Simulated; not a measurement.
# B2Co3Hf, PBEsol: a self-consistent calculation at fixed positions

Program: an electronic-structure code (development build), plane waves with its own PAW datasets. The cell is strained, with displaced atoms. It was generated, and needn't be a real material.

## Input

Lengths are in Å, energies in eV and positions fractional. Keys for the starting density, mixing and convergence are left out.

```yaml
crystal:
  lattice:
    - [2.541174, 4.201416, 0.019795]
    - [-2.36449, 4.099408, 0.034703]
    - [-0.009352, 0.019737, 3.063361]
  atoms:
    - { symbol: B, position: [0.316598, 0.309834, 0.992479] }
    - { symbol: B, position: [0.665797, 0.695836, 0.982741] }
    - { symbol: Co, position: [0.481228, 0.513582, 0.483434], spin: 3, spin_axis: [0.65941, -0.73412, 0.16202] }
    - { symbol: Co, position: [0.493494, 0.021457, 0.513054], spin: 3, spin_axis: [0.02741, 0.97158, -0.2351] }
    - { symbol: Co, position: [0.010056, 0.501039, 0.507546], spin: 3, spin_axis: [-0.8801, -0.00283, -0.47478] }
    - { symbol: Hf, position: [0.986878, 0.981048, 0.979391] }
kpoints:
  mp_grid: { grid: [4, 4, 6], shift: [0.0, 0.5, 0.0] }
magnetization:
  noncollinear: true
  spin_orbit: false
scf:
  occupations: { method: fermi_dirac }
hamiltonian:
  pseudopotentials: { kind: paw }
  xc: pbesol
basis:
  ecutwfc: 420
```

## Result

- Free energy: -31185.5979 eV per cell, -5197.5997 eV per atom (its zero depends on the PAW datasets)
- Energy extrapolated to zero smearing: -31185.5506 eV per cell
- Valence electrons: 83
- k-points at the start of the run: 96
- Spin: spinor wavefunctions, with every site's spin moment under 0.01 μB

Electrons near each atom are the smooth valence density's integral over a sphere (radii in Å: B 1.15, Co 1.39, Hf 1.40). The spheres may overlap, only waves up to 11 Å⁻¹ are summed, and the values aren't ionic charges.

| Atom | Electrons |
|---|---|
| B 1 | 3.24 |
| B 2 | 3.06 |
| Co 3 | 17.36 |
| Co 4 | 17.81 |
| Co 5 | 17.56 |
| Hf 6 | 24.01 |

Long-wave Fourier components of the smooth valence density, as its integral over the cell times exp(-iG·r), in electrons:

| h k l | d, Å | Re | Im |
|---|---|---|---|
| 1 0 0 | 4.300 | 4.52 | -1.62 |
| 1 1 0 | 4.147 | 3.24 | 6.89 |
| 0 1 0 | 4.145 | 4.62 | 1.87 |
| 0 0 1 | 3.063 | -17.9 | 2.86 |
| 1 0 1 | 2.496 | 24.9 | 6.34 |
| 1 0 -1 | 2.494 | 25.5 | 1.04 |
| 1 1 1 | 2.480 | 24.1 | -0.13 |
| 0 1 1 | 2.478 | 25.3 | 5.69 |
| 2 1 0 | 2.453 | 5.02 | 3.57 |
| 1 -1 0 | 2.451 | 5.40 | 0.51 |
| 0 1 -1 | 2.449 | 25.2 | -1.17 |
| 1 1 -1 | 2.449 | 24.7 | 1.58 |
| 1 2 0 | 2.366 | 4.52 | 6.83 |
| 2 0 0 | 2.150 | 42.2 | 3.99 |

This state isn't known to be the ground state.
